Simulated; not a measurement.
# CuO6TeBa2, r2SCAN: a self-consistent calculation at fixed positions

Program: an electronic-structure code (development build), plane waves with its own PAW datasets. The cell is a slab in vacuum. It was generated, and needn't be a real material.

## Input

Lengths are in Å, energies in eV and positions fractional. Keys for the starting density, mixing and convergence are left out.

```yaml
crystal:
  lattice:
    - [5.739973, 0.0, 0.0]
    - [2.834062, -5.223788, 0.0]
    - [0.0, 0.0, 20.77115616]
  atoms:
    - { symbol: Cu, position: [0.817211, 0.745737, 0.52860333] }
    - { symbol: O, position: [0.984582, 0.901054, 0.58809916] }
    - { symbol: O, position: [0.15846, 0.594821, 0.46774723] }
    - { symbol: O, position: [0.645135, 0.591862, 0.46630493] }
    - { symbol: O, position: [0.470926, 0.892633, 0.58304182] }
    - { symbol: Te, position: [0.461014, 0.456235, 0.40922132] }
    - { symbol: O, position: [0.020604, 0.351272, 0.59077868] }
    - { symbol: O, position: [0.625975, 0.147902, 0.46247818] }
    - { symbol: Ba, position: [0.501121, 0.392328, 0.58247416] }
    - { symbol: Ba, position: [0.145048, 0.100733, 0.46925041] }
kpoints:
  mp_grid: { grid: [4, 4, 1], shift: [0.5, 0.0, 0.0] }
magnetization:
  spin_polarized: true
scf:
  occupations: { method: fermi_dirac }
hamiltonian:
  pseudopotentials: { kind: paw }
  xc: r2scan
efield:
  axis: 3
  dipole_correction: true
basis:
  ecutwfc: 500
```

## Result

- Free energy: -28962.5803 eV per cell, -2896.2580 eV per atom (its zero depends on the PAW datasets)
- Energy extrapolated to zero smearing: -28962.5220 eV per cell
- Valence electrons: 91
- k-points at the start of the run: 8
- Spin: collinear
- Total spin moment of the cell: about 3.0 μB

Electrons near each atom are the smooth valence density's integral over a sphere (radii in Å: Cu 1.40, O 0.95, Te 1.40, Ba 1.40). The spheres may overlap, only waves up to 11 Å⁻¹ are summed, and the values aren't ionic charges. The spin moments are the program's own, from other spheres that don't overlap.

| Atom | Electrons | Spin moment, μB |
|---|---|---|
| Cu 1 | 18.40 | 0.51 |
| O 2 | 5.36 | 0.88 |
| O 3 | 5.67 | 0.01 |
| O 4 | 5.65 | 0.00 |
| O 5 | 5.40 | 0.74 |
| Te 6 | 14.43 | -0.01 |
| O 7 | 5.35 | 0.89 |
| O 8 | 5.65 | 0.01 |
| Ba 9 | 7.31 | -0.01 |
| Ba 10 | 7.34 | -0.01 |

Long-wave Fourier components of the smooth valence density, as its integral over the cell times exp(-iG·r), in electrons:

| h k l | d, Å | Re | Im |
|---|---|---|---|
| 0 0 1 | 20.771 | -82.6 | 3.45 |
| 0 0 2 | 10.386 | 60.7 | -5.61 |
| 0 0 3 | 6.924 | -32.6 | 5.62 |
| 0 1 0 | 5.224 | -13.0 | 9.58 |
| 0 0 4 | 5.193 | 7.06 | -3.41 |
| 0 1 1 | 5.066 | 6.56 | -3.26 |
| 0 1 -1 | 5.066 | 15.4 | -17.2 |
| 1 0 0 | 5.045 | -6.51 | 9.91 |
| 1 1 0 | 5.016 | -1.56 | 11.3 |
| 1 0 1 | 4.903 | 0.91 | -2.14 |
| 1 0 -1 | 4.903 | 8.45 | -18.5 |
| 1 1 1 | 4.876 | 6.09 | -18.5 |
| 1 1 -1 | 4.876 | 0.55 | -1.97 |
| 0 1 2 | 4.667 | 2.41 | 0.26 |

This state isn't known to be the ground state.
